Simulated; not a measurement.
# O7Ba2Cu3Pr, revPBE +U: a self-consistent calculation at fixed positions

Program: an electronic-structure code (development build), plane waves with its own PAW datasets. The cell is disordered. It was generated, and needn't be a real material.

## Input

Lengths are in Å, energies in eV and positions fractional. Keys for the starting density, mixing and convergence are left out.

```yaml
crystal:
  lattice:
    - [6.086559, 1.043773, 0.161079]
    - [1.144721, 5.101929, -0.513018]
    - [-0.613277, 1.18185, 6.253917]
  atoms:
    - { symbol: O, position: [0.606332, 0.773668, 0.826753] }
    - { symbol: O, position: [0.151235, 0.984164, 0.704518] }
    - { symbol: O, position: [0.839138, 0.511333, 0.657738] }
    - { symbol: O, position: [0.053461, 0.492097, 0.985772] }
    - { symbol: Ba, position: [0.795448, 0.952929, 0.120407] }
    - { symbol: Ba, position: [0.382241, 0.584819, 0.237826] }
    - { symbol: Cu, position: [0.306438, 0.090011, 0.959805] }
    - { symbol: O, position: [0.017605, 0.353507, 0.21844] }
    - { symbol: Pr, position: [0.72392, 0.108854, 0.610314] }
    - { symbol: O, position: [0.728641, 0.506431, 0.006816] }
    - { symbol: O, position: [0.958911, 0.268227, 0.856292] }
    - { symbol: Cu, position: [0.280303, 0.110925, 0.439758] }
    - { symbol: Cu, position: [0.210733, 0.567212, 0.720634] }
kpoints:
  mp_grid: { grid: [3, 4, 3], shift: [0.5, 0.0, 0.0] }
magnetization:
  spin_polarized: false
scf:
  occupations: { method: fermi_dirac }
hamiltonian:
  pseudopotentials: { kind: paw }
  xc: revpbe
  hubbard:
    projectors: all-electron-ortho-atomic
    sites:
      - { species: Cu, l: d, u_eff: 6.23 }
      - { species: Pr, l: f, u_eff: 3.92 }
basis:
  ecutwfc: 420
```

## Result

- Free energy: -42698.5634 eV per cell, -3284.5049 eV per atom (its zero depends on the PAW datasets)
- Energy extrapolated to zero smearing: -42698.4348 eV per cell
- Valence electrons: 132
- k-points at the start of the run: 19
- Spin: not polarised

Electrons near each atom are the smooth valence density's integral over a sphere (radii in Å: O 0.95, Ba 1.40, Cu 1.40, Pr 1.40). The spheres may overlap, only waves up to 11 Å⁻¹ are summed, and the values aren't ionic charges.

| Atom | Electrons |
|---|---|
| O 1 | 5.48 |
| O 2 | 5.56 |
| O 3 | 5.46 |
| O 4 | 5.59 |
| Ba 5 | 7.53 |
| Ba 6 | 7.47 |
| Cu 7 | 18.72 |
| O 8 | 5.48 |
| Pr 9 | 10.42 |
| O 10 | 5.51 |
| O 11 | 5.52 |
| Cu 12 | 18.58 |
| Cu 13 | 18.46 |

Eigenvalues of the Hubbard occupation matrices (for one spin):

- Cu 7 3d: 0.97 0.98 0.98 0.99 0.99
- Pr 9 4f: 0.01 0.01 0.01 0.02 0.03 0.06 0.99
- Cu 12 3d: 0.97 0.98 0.99 0.99 0.99
- Cu 13 3d: 0.97 0.98 0.99 0.99 0.99

Long-wave Fourier components of the smooth valence density, as the integral over the cell of the density times exp(-iG·r), in electrons:

| h k l | d, Å | Re | Im |
|---|---|---|---|
| 0 0 1 | 6.367 | 9.18 | 23.5 |
| 1 0 0 | 5.711 | 6.95 | -30.8 |
| 0 1 0 | 4.851 | 5.79 | -17.1 |
| 1 1 0 | 4.675 | -24.4 | -14.0 |
| 1 0 -1 | 4.399 | -2.21 | -1.98 |
| 1 0 1 | 4.117 | 7.12 | 11.5 |
| 0 1 1 | 4.024 | -12.9 | -3.88 |
| 1 1 1 | 3.816 | -15.8 | -6.67 |
| 1 1 -1 | 3.723 | -2.34 | -12.5 |
| 0 1 -1 | 3.712 | 1.04 | 10.3 |
| 0 0 2 | 3.184 | 3.06 | 1.67 |
| 1 -1 0 | 3.153 | -5.25 | -4.09 |
| 2 1 0 | 3.011 | -2.88 | 16.9 |
| 1 -1 -1 | 2.934 | 5.62 | 13.3 |

This state isn't known to be the ground state. Spin polarisation was switched off, and a magnetic state may lie much lower.
